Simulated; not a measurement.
# Ru3Y3Si3, PBE with spin-orbit coupling: a self-consistent calculation at fixed positions

Program: an electronic-structure code (development build), plane waves with its own PAW datasets. The cell is a known structure type with other elements put in, then strained and with its atoms displaced. It was generated, and needn't be a real material.

## Input

Lengths are in Å, energies in eV and positions fractional. Keys for the starting density, mixing and convergence are left out.

```yaml
crystal:
  lattice:
    - [3.516729, 6.351599, 0.062179]
    - [-3.568093, 6.381254, -0.016211]
    - [0.043063, 0.01458, 4.015999]
  atoms:
    - { symbol: Ru, position: [0.26284, 0.752208, 0.978801] }
    - { symbol: Ru, position: [0.75749, 0.011223, 0.006464] }
    - { symbol: Ru, position: [0.001172, 0.274369, 0.993076] }
    - { symbol: "Y", position: [0.589731, 0.410832, 0.476646] }
    - { symbol: "Y", position: [0.395922, 0.02255, 0.564624] }
    - { symbol: "Y", position: [0.005329, 0.580739, 0.512931] }
    - { symbol: Si, position: [0.01662, 0.967939, 0.536219] }
    - { symbol: Si, position: [0.369842, 0.318247, 0.017952] }
    - { symbol: Si, position: [0.668871, 0.633565, 0.999239] }
kpoints:
  mp_grid: { grid: [3, 3, 5], shift: [0.5, 0.5, 0.0] }
magnetization:
  noncollinear: true
  spin_orbit: true
scf:
  occupations: { method: fermi_dirac }
hamiltonian:
  pseudopotentials: { kind: paw_fr }
  xc: pbe
basis:
  ecutwfc: 420
```

## Result

- Free energy: -31101.2424 eV per cell, -3455.6936 eV per atom (its zero depends on the PAW datasets)
- Energy extrapolated to zero smearing: -31101.1253 eV per cell
- Valence electrons: 93
- k-points at the start of the run: 23
- Spin: spinor wavefunctions, with every site's spin moment under 0.01 μB

Electrons near each atom are the smooth valence density's integral over a sphere (radii in Å: Ru 1.40, Y 1.40, Si 1.40). The spheres may overlap, only waves up to 11 Å⁻¹ are summed, and the values aren't ionic charges.

| Atom | Electrons |
|---|---|
| Ru 1 | 15.00 |
| Ru 2 | 14.95 |
| Ru 3 | 14.97 |
| Y 4 | 8.96 |
| Y 5 | 8.90 |
| Y 6 | 8.89 |
| Si 7 | 3.37 |
| Si 8 | 3.46 |
| Si 9 | 3.43 |

Long-wave Fourier components of the smooth valence density, as its integral over the cell times exp(-iG·r), in electrons:

| h k l | d, Å | Re | Im |
|---|---|---|---|
| 1 1 0 | 6.366 | 7.82 | -0.82 |
| 0 1 0 | 6.212 | 5.21 | -2.43 |
| 1 0 0 | 6.168 | 7.34 | -0.91 |
| 0 0 1 | 4.015 | 17.7 | 4.23 |
| 1 2 0 | 3.654 | -10.7 | 15.7 |
| 2 1 0 | 3.627 | -18.3 | -7.86 |
| 1 -1 0 | 3.542 | -15.6 | 8.38 |
| 1 1 1 | 3.408 | 13.7 | -3.17 |
| 1 0 1 | 3.400 | 14.3 | 0.94 |
| 0 1 -1 | 3.396 | 12.6 | -2.83 |
| 1 1 -1 | 3.385 | 9.52 | 0.20 |
| 0 1 1 | 3.349 | 9.32 | 2.35 |
| 1 0 -1 | 3.331 | 6.86 | 0.65 |
| 2 2 0 | 3.183 | 0.84 | 3.64 |

This state isn't known to be the ground state.
